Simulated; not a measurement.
# Hf2P2O10, r2SCAN: a self-consistent calculation at fixed positions

Program: an electronic-structure code (development build), plane waves with its own PAW datasets. The cell is a known structure type with other elements put in, then strained and with its atoms displaced. It was generated, and needn't be a real material.

## Input

Lengths are in Å, energies in eV and positions fractional. Keys for the starting density, mixing and convergence are left out.

```yaml
crystal:
  lattice:
    - [3.319846, 3.883414, 0.091424]
    - [3.387881, -3.94093, 0.044308]
    - [2.913287, -0.063242, -6.185503]
  atoms:
    - { symbol: Hf, position: [0.992604, 0.000958, 0.003852] }
    - { symbol: Hf, position: [0.999029, 0.008627, 0.500394] }
    - { symbol: P, position: [0.334095, 0.65417, 0.756958] }
    - { symbol: P, position: [0.663621, 0.336943, 0.250317] }
    - { symbol: O, position: [0.860017, 0.312872, 0.376974] }
    - { symbol: O, position: [0.685678, 0.143869, 0.129268] }
    - { symbol: O, position: [0.142726, 0.690186, 0.626578] }
    - { symbol: O, position: [0.311866, 0.87045, 0.8721] }
    - { symbol: O, position: [0.623097, 0.748283, 0.593193] }
    - { symbol: O, position: [0.270465, 0.378602, 0.896617] }
    - { symbol: O, position: [0.371634, 0.257297, 0.401289] }
    - { symbol: O, position: [0.734533, 0.627298, 0.096036] }
    - { symbol: O, position: [0.909494, 0.091634, 0.749151] }
    - { symbol: O, position: [0.092478, 0.909926, 0.248759] }
kpoints:
  mp_grid: { grid: [4, 4, 3], shift: [0.0, 0.5, 0.0] }
magnetization:
  spin_polarized: false
scf:
  occupations: { method: fermi_dirac }
  lower_state_search: "off"
hamiltonian:
  pseudopotentials: { kind: paw }
  xc: r2scan
basis:
  ecutwfc: 500
```

## Result

- Free energy: -38677.2416 eV per cell, -2762.6601 eV per atom (its zero depends on the PAW datasets)
- Energy extrapolated to zero smearing: -38677.1001 eV per cell
- Valence electrons: 122
- k-points at the start of the run: 24
- Spin: not polarised

Electrons near each atom are the smooth valence density's integral over a sphere (radii in Å: Hf 1.40, P 1.39, O 0.95). The spheres may overlap, only waves up to 11 Å⁻¹ are summed, and the values aren't ionic charges.

| Atom | Electrons |
|---|---|
| Hf 1 | 25.39 |
| Hf 2 | 25.44 |
| P 3 | 10.84 |
| P 4 | 10.82 |
| O 5 | 6.09 |
| O 6 | 6.09 |
| O 7 | 6.03 |
| O 8 | 5.97 |
| O 9 | 5.98 |
| O 10 | 6.10 |
| O 11 | 6.03 |
| O 12 | 6.00 |
| O 13 | 5.90 |
| O 14 | 5.85 |

Long-wave Fourier components of the smooth valence density, as its integral over the cell times exp(-iG·r), in electrons:

| h k l | d, Å | Re | Im |
|---|---|---|---|
| 0 0 1 | 6.243 | -0.21 | -0.40 |
| 0 1 0 | 4.848 | 44.0 | -1.58 |
| 1 0 0 | 4.799 | 42.8 | 0.86 |
| 0 1 1 | 4.643 | -11.8 | 0.68 |
| 1 0 1 | 4.551 | 11.4 | 0.43 |
| 1 -1 0 | 3.912 | 37.8 | 2.04 |
| 1 1 1 | 3.340 | 0.03 | 1.41 |
| 1 0 -1 | 3.335 | -13.6 | 1.09 |
| 1 -1 -1 | 3.333 | 15.5 | -0.48 |
| 0 1 -1 | 3.333 | 12.5 | 1.34 |
| 1 -1 1 | 3.296 | -14.4 | -1.13 |
| 0 1 2 | 3.138 | 43.5 | -1.76 |
| 0 0 2 | 3.121 | 28.8 | -0.68 |
| 1 0 2 | 3.094 | 43.0 | 0.54 |

This state isn't known to be the ground state.
